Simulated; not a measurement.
# TlCl2, PBE: a self-consistent calculation at fixed positions

Program: an electronic-structure code (development build), plane waves with its own PAW datasets. The system is an isolated atom, molecule or cluster in a periodic box.

## Input

Lengths are in Å, energies in eV and positions fractional. Keys for the starting density, mixing and convergence are left out.

```yaml
crystal:
  lattice:
    - [10.888358, 0.0, 0.0]
    - [0.0, 10.888358, 0.0]
    - [0.0, 0.0, 10.888358]
  atoms:
    - { symbol: Tl, position: [0.5, 0.5, 0.5], spin: 1.0 }
    - { symbol: Cl, position: [0.676298305, 0.5, 0.622303515], spin: 0.0 }
    - { symbol: Cl, position: [0.323701695, 0.5, 0.622303515], spin: 0.0 }
kpoints:
  mp_grid: { grid: [1, 1, 1], shift: [0.0, 0.0, 0.0] }
magnetization:
  spin_polarized: true
scf:
  occupations: { method: fermi_dirac }
hamiltonian:
  pseudopotentials: { kind: paw }
  xc: pbe
basis:
  ecutwfc: 420
```

## Result

- Free energy: -13603.7583 eV per cell, -4534.5861 eV per atom (its zero depends on the PAW datasets)
- Energy extrapolated to zero smearing: -13603.7380 eV per cell
- Valence electrons: 27
- k-points at the start of the run: 1
- Spin: collinear
- Total spin moment of the cell: about 0.9 μB

Electrons near each atom are the smooth valence density's integral over a sphere (radii in Å: Tl 1.40, Cl 1.28). The spheres may overlap, only waves up to 11 Å⁻¹ are summed, and the values aren't ionic charges. The spin moments are the program's own, from other spheres that don't overlap.

| Atom | Electrons | Spin moment, μB |
|---|---|---|
| Tl 1 | 11.33 | 0.11 |
| Cl 2 | 6.18 | 0.17 |
| Cl 3 | 6.18 | 0.17 |

Long-wave Fourier components of the smooth valence density, as its integral over the cell times exp(-iG·r), in electrons:

| h k l | d, Å | Re | Im |
|---|---|---|---|
| 0 0 1 | 10.888 | -21.7 | 9.46 |
| 0 1 0 | 10.888 | -25.6 | 0.00 |
| 1 0 0 | 10.888 | -18.0 | 0.00 |
| 0 1 1 | 7.699 | 20.6 | -8.92 |
| 0 1 -1 | 7.699 | 20.6 | 8.92 |
| 1 0 1 | 7.699 | 15.4 | -4.02 |
| 1 0 -1 | 7.699 | 15.4 | 4.02 |
| 1 1 0 | 7.699 | 17.1 | 0.00 |
| 1 -1 0 | 7.699 | 17.1 | 0.00 |
| 1 1 1 | 6.286 | -14.7 | 3.80 |
| 1 1 -1 | 6.286 | -14.7 | -3.80 |
| 1 -1 1 | 6.286 | -14.7 | 3.80 |
| 1 -1 -1 | 6.286 | -14.7 | -3.80 |
| 0 0 2 | 5.444 | 10.7 | -11.5 |

This state isn't known to be the ground state.
